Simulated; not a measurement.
# La2B4C4, r2SCAN: a self-consistent calculation at fixed positions

Program: an electronic-structure code (development build), plane waves with its own PAW datasets. The cell is strained, with displaced atoms. It was generated, and needn't be a real material.

## Input

Lengths are in Å, energies in eV and positions fractional. Keys for the starting density, mixing and convergence are left out.

```yaml
crystal:
  lattice:
    - [5.258961, -0.061614, 0.033158]
    - [-0.061614, 5.411324, -0.087251]
    - [0.024299, -0.063939, 3.9518]
  atoms:
    - { symbol: La, position: [0.98804, 0.99231, 0.010826] }
    - { symbol: La, position: [0.481193, 0.501839, 0.000772] }
    - { symbol: B, position: [0.371968, 0.872651, 0.505713] }
    - { symbol: B, position: [0.142316, 0.362812, 0.49896] }
    - { symbol: B, position: [0.646706, 0.144396, 0.503734] }
    - { symbol: B, position: [0.857939, 0.639045, 0.507656] }
    - { symbol: C, position: [0.145952, 0.659909, 0.524666] }
    - { symbol: C, position: [0.341391, 0.167265, 0.512953] }
    - { symbol: C, position: [0.837897, 0.349014, 0.491885] }
    - { symbol: C, position: [0.653958, 0.839719, 0.48774] }
kpoints:
  mp_grid: { grid: [4, 4, 5], shift: [0.5, 0.5, 0.5] }
magnetization:
  spin_polarized: false
scf:
  occupations: { method: fermi_dirac }
  lower_state_search: "off"
hamiltonian:
  pseudopotentials: { kind: paw }
  xc: r2scan
basis:
  ecutwfc: 500
```

## Result

- Free energy: -14166.8056 eV per cell, -1416.6806 eV per atom (its zero depends on the PAW datasets)
- Energy extrapolated to zero smearing: -14166.7684 eV per cell
- Valence electrons: 50
- k-points at the start of the run: 40
- Spin: not polarised

Electrons near each atom are the smooth valence density's integral over a sphere (radii in Å: La 1.40, B 1.15, C 1.06). The spheres may overlap, only waves up to 11 Å⁻¹ are summed, and the values aren't ionic charges.

| Atom | Electrons |
|---|---|
| La 1 | 8.31 |
| La 2 | 8.32 |
| B 3 | 3.81 |
| B 4 | 3.86 |
| B 5 | 3.85 |
| B 6 | 3.97 |
| C 7 | 4.32 |
| C 8 | 4.35 |
| C 9 | 4.40 |
| C 10 | 4.39 |

Long-wave Fourier components of the smooth valence density, as the integral over the cell of the density times exp(-iG·r), in electrons:

| h k l | d, Å | Re | Im |
|---|---|---|---|
| 0 1 0 | 5.408 | -0.29 | 0.34 |
| 1 0 0 | 5.258 | 0.02 | -0.02 |
| 0 0 1 | 3.950 | -7.97 | 0.09 |
| 1 -1 0 | 3.813 | 4.93 | 0.53 |
| 1 1 0 | 3.728 | 4.16 | 1.33 |
| 0 1 -1 | 3.240 | 0.34 | 0.81 |
| 1 0 1 | 3.176 | 0.76 | -0.57 |
| 0 1 1 | 3.142 | 0.02 | -0.04 |
| 1 0 -1 | 3.140 | -0.72 | -0.32 |
| 1 -1 1 | 2.787 | 12.0 | 0.28 |
| 1 1 -1 | 2.730 | 11.9 | 0.96 |
| 0 2 0 | 2.704 | 1.93 | 0.48 |
| 1 -1 -1 | 2.702 | 10.4 | 1.27 |
| 1 1 1 | 2.693 | 10.8 | 0.51 |

This state isn't known to be the ground state.
